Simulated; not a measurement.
# Sr3O10H2F, r2SCAN: a self-consistent calculation at fixed positions

Program: an electronic-structure code (development build), plane waves with its own PAW datasets. The cell is a crystal's, with a point defect. It was generated, and needn't be a real material.

## Input

Lengths are in Å, energies in eV and positions fractional. Keys for the starting density, mixing and convergence are left out.

```yaml
crystal:
  lattice:
    - [3.776544, -1.798589, 4.560402]
    - [0.161943, 7.729013, -0.051871]
    - [-3.377593, -1.750872, 4.572001]
  atoms:
    - { symbol: Sr, position: [0.44968, 0.248961, 0.538326] }
    - { symbol: Sr, position: [0.56789, 0.732327, 0.469634] }
    - { symbol: O, position: [0.065523, 0.248646, 0.897028] }
    - { symbol: O, position: [0.922879, 0.758916, 0.097543] }
    - { symbol: H, position: [0.235488, 0.573229, 0.888494] }
    - { symbol: H, position: [0.766691, 0.434323, 0.102171] }
    - { symbol: O, position: [0.729756, 0.858873, 0.690238] }
    - { symbol: O, position: [0.271463, 0.132773, 0.312584] }
    - { symbol: O, position: [0.687902, 0.027023, 0.279953] }
    - { symbol: O, position: [0.297914, 0.967086, 0.711696] }
    - { symbol: O, position: [0.607581, 0.338651, 0.833761] }
    - { symbol: O, position: [0.38608, 0.659651, 0.176904] }
    - { symbol: Sr, position: [0.981244, 0.990522, 0.012051] }
    - { symbol: O, position: [0.294837, 0.559527, 0.68855] }
    - { symbol: O, position: [0.699775, 0.446461, 0.315255] }
    - { symbol: F, position: [0.019492, 0.605719, 0.534967] }
kpoints:
  mp_grid: { grid: [3, 3, 4], shift: [0.5, 0.5, 0.5] }
magnetization:
  spin_polarized: false
scf:
  occupations: { method: gaussian, width: 0.0106 }
  lower_state_search: "off"
hamiltonian:
  pseudopotentials: { kind: paw }
  xc: r2scan
basis:
  ecutwfc: 500
```

## Result

- Free energy: -17156.3143 eV per cell, -1072.2696 eV per atom (its zero depends on the PAW datasets)
- Energy extrapolated to zero smearing: -17156.3135 eV per cell
- Valence electrons: 99
- k-points at the start of the run: 18
- Spin: not polarised

Electrons near each atom are the smooth valence density's integral over a sphere (radii in Å: Sr 1.40, O 0.95, H 0.66, F 0.96). The spheres may overlap, only waves up to 11 Å⁻¹ are summed, and the values aren't ionic charges.

| Atom | Electrons |
|---|---|
| Sr 1 | 8.69 |
| Sr 2 | 8.84 |
| O 3 | 5.29 |
| O 4 | 5.42 |
| H 5 | 0.73 |
| H 6 | 0.62 |
| O 7 | 5.54 |
| O 8 | 5.47 |
| O 9 | 5.43 |
| O 10 | 5.33 |
| O 11 | 5.27 |
| O 12 | 5.21 |
| Sr 13 | 8.69 |
| O 14 | 5.55 |
| O 15 | 5.53 |
| F 16 | 6.39 |

Long-wave Fourier components of the smooth valence density, as its integral over the cell times exp(-iG·r), in electrons:

| h k l | d, Å | Re | Im |
|---|---|---|---|
| 0 1 0 | 7.187 | 2.92 | 5.19 |
| 1 0 0 | 5.764 | -7.00 | 0.88 |
| 0 0 1 | 5.489 | -9.15 | 1.23 |
| 1 -1 0 | 5.035 | 11.4 | -3.72 |
| 0 1 -1 | 4.996 | 5.21 | -1.97 |
| 1 -1 1 | 4.710 | 6.30 | 2.60 |
| 1 0 1 | 4.555 | 27.2 | 2.97 |
| 1 1 0 | 4.101 | -0.22 | 5.35 |
| 0 1 1 | 3.921 | 9.95 | -5.20 |
| 0 2 0 | 3.594 | -2.42 | -5.84 |
| 1 0 -1 | 3.572 | 8.29 | 0.09 |
| 1 -2 1 | 3.521 | -4.58 | -3.21 |
| 0 2 -1 | 3.417 | 12.7 | 9.24 |
| 1 -2 0 | 3.380 | 24.5 | 2.72 |

This state isn't known to be the ground state.
